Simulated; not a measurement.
# Cd2Sn2Sr, r2SCAN: a self-consistent calculation at fixed positions

Program: an electronic-structure code (development build), plane waves with its own PAW datasets. The cell is a known structure type with other elements put in, then strained and with its atoms displaced. It was generated, and needn't be a real material.

## Input

Lengths are in Å, energies in eV and positions fractional. Keys for the starting density, mixing and convergence are left out.

```yaml
crystal:
  lattice:
    - [2.252928, 3.9452, 0.042802]
    - [-2.326189, 3.987498, -0.064025]
    - [0.174568, -0.020023, 7.385627]
  atoms:
    - { symbol: Cd, position: [0.313301, 0.341589, 0.617018] }
    - { symbol: Cd, position: [0.675828, 0.668015, 0.338666] }
    - { symbol: Sn, position: [0.319515, 0.383822, 0.266738] }
    - { symbol: Sn, position: [0.63314, 0.678626, 0.803253] }
    - { symbol: Sr, position: [0.007329, 0.968348, 0.995] }
kpoints:
  mp_grid: { grid: [5, 5, 3], shift: [0.5, 0.0, 0.0] }
magnetization:
  spin_polarized: false
scf:
  occupations: { method: fermi_dirac }
  lower_state_search: "off"
hamiltonian:
  pseudopotentials: { kind: paw }
  xc: r2scan
basis:
  ecutwfc: 500
```

## Result

- Free energy: -32168.4508 eV per cell, -6433.6902 eV per atom (its zero depends on the PAW datasets)
- Energy extrapolated to zero smearing: -32168.3921 eV per cell
- Valence electrons: 78
- k-points at the start of the run: 38
- Spin: not polarised

Electrons near each atom are the smooth valence density's integral over a sphere (radii in Å: Cd 1.40, Sn 1.40, Sr 1.40). The spheres may overlap, only waves up to 11 Å⁻¹ are summed, and the values aren't ionic charges.

| Atom | Electrons |
|---|---|
| Cd 1 | 18.80 |
| Cd 2 | 18.89 |
| Sn 3 | 12.54 |
| Sn 4 | 12.37 |
| Sr 5 | 8.18 |

Long-wave Fourier components of the smooth valence density, as its integral over the cell times exp(-iG·r), in electrons:

| h k l | d, Å | Re | Im |
|---|---|---|---|
| 0 0 1 | 7.380 | -12.2 | -3.66 |
| 0 1 0 | 3.995 | -22.2 | 4.05 |
| 1 1 0 | 3.966 | -18.2 | 1.23 |
| 1 0 0 | 3.932 | -17.9 | -2.40 |
| 0 0 2 | 3.690 | -16.3 | 6.83 |
| 0 1 -1 | 3.578 | 9.51 | 2.87 |
| 1 0 1 | 3.526 | 17.1 | 6.05 |
| 1 1 -1 | 3.500 | 16.7 | -6.41 |
| 1 1 1 | 3.486 | 13.1 | -4.54 |
| 0 1 1 | 3.451 | 19.5 | 10.8 |
| 1 0 -1 | 3.417 | 5.71 | 5.91 |
| 0 1 -2 | 2.771 | 38.0 | -3.86 |
| 1 0 2 | 2.743 | -10.5 | -7.80 |
| 1 1 -2 | 2.708 | -11.7 | 5.85 |

This state isn't known to be the ground state.
